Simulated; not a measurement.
# Sn2Cd2S8Li4, r2SCAN: a self-consistent calculation at fixed positions

Program: an electronic-structure code (development build), plane waves with its own PAW datasets. The cell is a slab in vacuum. It was generated, and needn't be a real material.

## Input

Lengths are in Å, energies in eV and positions fractional. Keys for the starting density, mixing and convergence are left out.

```yaml
crystal:
  lattice:
    - [7.013543, 0.0, 0.0]
    - [0.044162, -6.595451, 0.0]
    - [0.0, 0.0, 23.15722205]
  atoms:
    - { symbol: Sn, position: [0.156421, 0.181068, 0.54018227] }
    - { symbol: Sn, position: [0.827269, 0.695507, 0.36895352] }
    - { symbol: Cd, position: [0.84034, 0.687336, 0.54392932] }
    - { symbol: Cd, position: [0.156738, 0.191867, 0.36827923] }
    - { symbol: S, position: [0.18509, 0.811311, 0.54244313] }
    - { symbol: S, position: [0.822858, 0.328552, 0.36705612] }
    - { symbol: S, position: [0.840751, 0.290761, 0.54490878] }
    - { symbol: S, position: [0.160808, 0.796114, 0.36910004] }
    - { symbol: S, position: [0.329038, 0.311002, 0.45825383] }
    - { symbol: S, position: [0.660759, 0.809289, 0.45246691] }
    - { symbol: S, position: [0.332514, 0.306064, 0.62896046] }
    - { symbol: S, position: [0.654667, 0.794406, 0.63294388] }
    - { symbol: Li, position: [0.328016, 0.692309, 0.45483785] }
    - { symbol: Li, position: [0.667907, 0.186436, 0.45684292] }
    - { symbol: Li, position: [0.318222, 0.678452, 0.62987355] }
    - { symbol: Li, position: [0.658118, 0.177455, 0.62870629] }
kpoints:
  mp_grid: { grid: [3, 3, 1], shift: [0.5, 0.5, 0.0] }
magnetization:
  spin_polarized: false
scf:
  occupations: { method: fermi_dirac, width: 0.0773 }
  lower_state_search: "off"
hamiltonian:
  pseudopotentials: { kind: paw }
  xc: r2scan
efield:
  axis: 3
  dipole_correction: true
  amplitude: -0.185
basis:
  ecutwfc: 500
```

## Result

- Free energy: -36691.8484 eV per cell, -2293.2405 eV per atom (its zero depends on the PAW datasets)
- Energy extrapolated to zero smearing: -36691.7651 eV per cell
- Valence electrons: 128
- k-points at the start of the run: 5
- Spin: not polarised

Electrons near each atom are the smooth valence density's integral over a sphere (radii in Å: Sn 1.40, Cd 1.40, S 1.32, Li 1.40). The spheres may overlap, only waves up to 11 Å⁻¹ are summed, and the values aren't ionic charges.

| Atom | Electrons |
|---|---|
| Sn 1 | 12.30 |
| Sn 2 | 12.24 |
| Cd 3 | 18.69 |
| Cd 4 | 18.62 |
| S 5 | 5.37 |
| S 6 | 5.31 |
| S 7 | 5.41 |
| S 8 | 5.28 |
| S 9 | 5.37 |
| S 10 | 5.35 |
| S 11 | 5.23 |
| S 12 | 5.16 |
| Li 13 | 2.83 |
| Li 14 | 2.71 |
| Li 15 | 2.65 |
| Li 16 | 2.61 |

Long-wave Fourier components of the smooth valence density, as its integral over the cell times exp(-iG·r), in electrons:

| h k l | d, Å | Re | Im |
|---|---|---|---|
| 0 0 1 | 23.157 | -104 | -13.2 |
| 0 0 2 | 11.579 | 47.6 | 13.2 |
| 0 0 3 | 7.719 | 5.74 | 2.74 |
| 1 0 0 | 7.013 | 26.6 | 0.14 |
| 1 0 1 | 6.712 | -26.0 | -14.5 |
| 1 0 -1 | 6.712 | -17.4 | 12.1 |
| 0 1 0 | 6.596 | -0.13 | 0.72 |
| 0 1 1 | 6.343 | -5.02 | -3.74 |
| 0 1 -1 | 6.343 | 5.88 | -0.15 |
| 1 0 2 | 5.999 | 17.0 | 16.9 |
| 1 0 -2 | 5.999 | 3.73 | -9.67 |
| 0 0 4 | 5.789 | -28.1 | -25.5 |
| 0 1 2 | 5.731 | 6.86 | 7.50 |
| 0 1 -2 | 5.731 | -9.13 | 1.91 |

This state isn't known to be the ground state.
